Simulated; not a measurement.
# N4P2Li2, r2SCAN: a self-consistent calculation at fixed positions

Program: an electronic-structure code (development build), plane waves with its own PAW datasets. The cell matches entry 1540914 of the Crystallography Open Database, at 1.022 times its volume per atom.

## Input

Lengths are in Å, energies in eV and positions fractional. Keys for the starting density, mixing and convergence are left out.

```yaml
crystal:
  lattice:
    - [0.0, 4.608981, 0.0]
    - [4.608981, 0.0, 0.0]
    - [2.304491, 2.304491, -3.585435]
  atoms:
    - { symbol: "N", position: [0.375, 0.2949, 0.75] }
    - { symbol: "N", position: [0.7051, 0.125, 0.25] }
    - { symbol: "N", position: [0.875, 0.9551, 0.75] }
    - { symbol: "N", position: [0.0449, 0.625, 0.25] }
    - { symbol: P, position: [0.0, 0.0, 0.0] }
    - { symbol: P, position: [0.75, 0.25, 0.5] }
    - { symbol: Li, position: [0.5, 0.5, 0.0] }
    - { symbol: Li, position: [0.25, 0.75, 0.5] }
kpoints:
  mp_grid: { grid: [5, 5, 5], shift: [0.0, 0.0, 0.0] }
magnetization:
  spin_polarized: false
scf:
  occupations: { method: fermi_dirac, width: 0.0489 }
  lower_state_search: "off"
hamiltonian:
  pseudopotentials: { kind: paw }
  xc: r2scan
basis:
  ecutwfc: 500
```

## Result

- Free energy: -3475.5106 eV per cell, -434.4388 eV per atom (its zero depends on the PAW datasets)
- Energy extrapolated to zero smearing: -3475.5106 eV per cell
- Valence electrons: 36
- k-points at the start of the run: 18
- Spin: not polarised

Electrons near each atom are the smooth valence density's integral over a sphere (radii in Å: N 1.02, P 1.39, Li 1.40). The spheres may overlap, only waves up to 11 Å⁻¹ are summed, and the values aren't ionic charges.

| Atom | Electrons |
|---|---|
| N 1 | 5.35 |
| N 2 | 5.35 |
| N 3 | 5.35 |
| N 4 | 5.35 |
| P 5 | 7.48 |
| P 6 | 7.48 |
| Li 7 | 3.22 |
| Li 8 | 3.22 |

Long-wave Fourier components of the smooth valence density, as its integral over the cell times exp(-iG·r), in electrons:

| h k l | d, Å | Re | Im |
|---|---|---|---|
| 0 1 0 | 3.877 | 3.04 | -3.04 |
| 0 1 1 | 3.877 | 3.04 | 3.04 |
| 1 0 0 | 3.877 | 3.04 | 3.04 |
| 1 0 1 | 3.877 | 3.04 | -3.04 |
| 1 1 0 | 2.412 | 4.98 | 10.1 |
| 1 -1 1 | 2.412 | 4.98 | 10.1 |
| 1 -1 -1 | 2.412 | 4.98 | -10.1 |
| 1 1 2 | 2.412 | 4.98 | -10.1 |
| 0 2 1 | 2.304 | -3.56 | 0.00 |
| 2 0 1 | 2.304 | -3.56 | 0.00 |
| 0 1 2 | 2.122 | -2.76 | 2.76 |
| 1 0 2 | 2.122 | -2.76 | -2.76 |
| 0 1 -1 | 2.122 | -2.76 | -2.76 |
| 1 0 -1 | 2.122 | -2.76 | 2.76 |

This state isn't known to be the ground state.
